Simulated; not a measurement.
# K4H4NdFe5, r2SCAN: a self-consistent calculation at fixed positions

Program: an electronic-structure code (development build), plane waves with its own PAW datasets. The cell is a stack of two films. It was generated, and needn't be a real material.

## Input

Lengths are in Å, energies in eV and positions fractional. Keys for the starting density, mixing and convergence are left out.

```yaml
crystal:
  lattice:
    - [5.289742, -0.013103, -0.010338]
    - [-0.010093, 4.074168, -0.000267]
    - [-0.025066, -0.00084, 12.901368]
  atoms:
    - { symbol: K, position: [0.11403, 0.900886, 0.085414] }
    - { symbol: K, position: [0.606303, 0.425032, 0.242597] }
    - { symbol: K, position: [0.105728, 0.943118, 0.412216] }
    - { symbol: K, position: [0.604087, 0.451759, 0.576948] }
    - { symbol: H, position: [0.608356, 0.869164, 0.076249] }
    - { symbol: H, position: [0.107894, 0.405382, 0.253585] }
    - { symbol: H, position: [0.579368, 0.959357, 0.412976] }
    - { symbol: H, position: [0.088315, 0.394051, 0.587716] }
    - { symbol: Nd, position: [0.722729, 0.520731, 0.835984] }
    - { symbol: Fe, position: [0.272703, 0.562551, 0.952159] }
    - { symbol: Fe, position: [0.251819, 0.548638, 0.741364] }
    - { symbol: Fe, position: [0.973791, 0.002476, 0.689782] }
    - { symbol: Fe, position: [0.480247, 0.028621, 0.694846] }
    - { symbol: Fe, position: [0.216152, 0.029229, 0.839358] }
kpoints:
  mp_grid: { grid: [4, 5, 2], shift: [0.5, 0.5, 0.5] }
magnetization:
  spin_polarized: false
scf:
  occupations: { method: fermi_dirac }
  lower_state_search: standard
hamiltonian:
  pseudopotentials: { kind: paw }
  xc: r2scan
basis:
  ecutwfc: 500
```

## Result

- Free energy: -35994.3625 eV per cell, -2571.0259 eV per atom (its zero depends on the PAW datasets)
- Energy extrapolated to zero smearing: -35993.9792 eV per cell
- Valence electrons: 134
- k-points at the start of the run: 20
- Spin: not polarised

Electrons near each atom are the smooth valence density's integral over a sphere (radii in Å: K 1.40, H 0.66, Nd 1.40, Fe 1.40). The spheres may overlap, only waves up to 11 Å⁻¹ are summed, and the values aren't ionic charges.

| Atom | Electrons |
|---|---|
| K 1 | 7.97 |
| K 2 | 7.83 |
| K 3 | 7.84 |
| K 4 | 8.05 |
| H 5 | 0.58 |
| H 6 | 0.61 |
| H 7 | 0.61 |
| H 8 | 0.57 |
| Nd 9 | 11.55 |
| Fe 10 | 15.50 |
| Fe 11 | 15.90 |
| Fe 12 | 15.59 |
| Fe 13 | 15.83 |
| Fe 14 | 15.87 |

Long-wave Fourier components of the smooth valence density, as its integral over the cell times exp(-iG·r), in electrons:

| h k l | d, Å | Re | Im |
|---|---|---|---|
| 0 0 1 | 12.901 | 10.2 | 59.4 |
| 0 0 2 | 6.451 | -32.3 | 3.11 |
| 1 0 0 | 5.290 | -1.49 | -31.6 |
| 1 0 -1 | 4.901 | -16.1 | -15.9 |
| 1 0 1 | 4.888 | 20.8 | -20.4 |
| 0 0 3 | 4.300 | 10.5 | -13.5 |
| 1 0 -2 | 4.098 | -9.34 | -4.65 |
| 1 0 2 | 4.082 | 17.6 | 2.60 |
| 0 1 0 | 4.074 | 5.12 | 6.23 |
| 0 1 -1 | 3.885 | -12.0 | -0.27 |
| 0 1 1 | 3.885 | -13.7 | 16.8 |
| 0 1 -2 | 3.445 | -6.57 | 18.1 |
| 0 1 2 | 3.444 | -13.1 | -3.37 |
| 1 0 -3 | 3.343 | 12.3 | 8.74 |

This state isn't known to be the ground state.
